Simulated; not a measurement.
# Sn2Ta6, r2SCAN: a self-consistent calculation at fixed positions

Program: an electronic-structure code (development build), plane waves with its own PAW datasets. The cell matches entry 4123983 of the Crystallography Open Database, at 1.006 times its volume per atom.

## Input

Lengths are in Å, energies in eV and positions fractional. Keys for the starting density, mixing and convergence are left out.

```yaml
crystal:
  lattice:
    - [5.287295, 0.0, 0.0]
    - [0.0, 5.287295, 0.0]
    - [0.0, 0.0, 5.287295]
  atoms:
    - { symbol: Sn, position: [0.0, 0.0, 0.0] }
    - { symbol: Sn, position: [0.5, 0.5, 0.5] }
    - { symbol: Ta, position: [0.25, 0.0, 0.5] }
    - { symbol: Ta, position: [0.5, 0.75, 0.0] }
    - { symbol: Ta, position: [0.75, 0.0, 0.5] }
    - { symbol: Ta, position: [0.5, 0.25, 0.0] }
    - { symbol: Ta, position: [0.0, 0.5, 0.75] }
    - { symbol: Ta, position: [0.0, 0.5, 0.25] }
kpoints:
  mp_grid: { grid: [4, 4, 4], shift: [0.5, 0.5, 0.5] }
magnetization:
  spin_polarized: false
scf:
  occupations: { method: fermi_dirac, width: 0.0234 }
  lower_state_search: "off"
hamiltonian:
  pseudopotentials: { kind: paw }
  xc: r2scan
basis:
  ecutwfc: 500
```

## Result

- Free energy: -71743.8543 eV per cell, -8967.9818 eV per atom (its zero depends on the PAW datasets)
- Energy extrapolated to zero smearing: -71743.8454 eV per cell
- Valence electrons: 106
- k-points at the start of the run: 4
- Spin: not polarised

Electrons near each atom are the smooth valence density's integral over a sphere (radii in Å: Sn 1.40, Ta 1.40). The spheres may overlap, only waves up to 11 Å⁻¹ are summed, and the values aren't ionic charges.

| Atom | Electrons |
|---|---|
| Sn 1 | 12.62 |
| Sn 2 | 12.62 |
| Ta 3 | 11.29 |
| Ta 4 | 11.29 |
| Ta 5 | 11.29 |
| Ta 6 | 11.29 |
| Ta 7 | 11.29 |
| Ta 8 | 11.29 |

Long-wave Fourier components of the smooth valence density, as its integral over the cell times exp(-iG·r), in electrons:

| h k l | d, Å | Re | Im |
|---|---|---|---|
| 0 1 1 | 3.739 | 2.78 | 0.00 |
| 0 1 -1 | 3.739 | 2.78 | 0.00 |
| 1 0 1 | 3.739 | 2.78 | 0.00 |
| 1 0 -1 | 3.739 | 2.78 | 0.00 |
| 1 1 0 | 3.739 | 2.78 | 0.00 |
| 1 -1 0 | 3.739 | 2.78 | 0.00 |
| 0 0 2 | 2.644 | 25.8 | 0.00 |
| 0 2 0 | 2.644 | 25.8 | 0.00 |
| 2 0 0 | 2.644 | 25.8 | 0.00 |
| 0 1 2 | 2.365 | 18.5 | 0.00 |
| 0 1 -2 | 2.365 | 18.5 | 0.00 |
| 0 2 1 | 2.365 | -18.5 | 0.00 |
| 0 2 -1 | 2.365 | -18.5 | 0.00 |
| 1 0 2 | 2.365 | -18.5 | 0.00 |

This state isn't known to be the ground state.
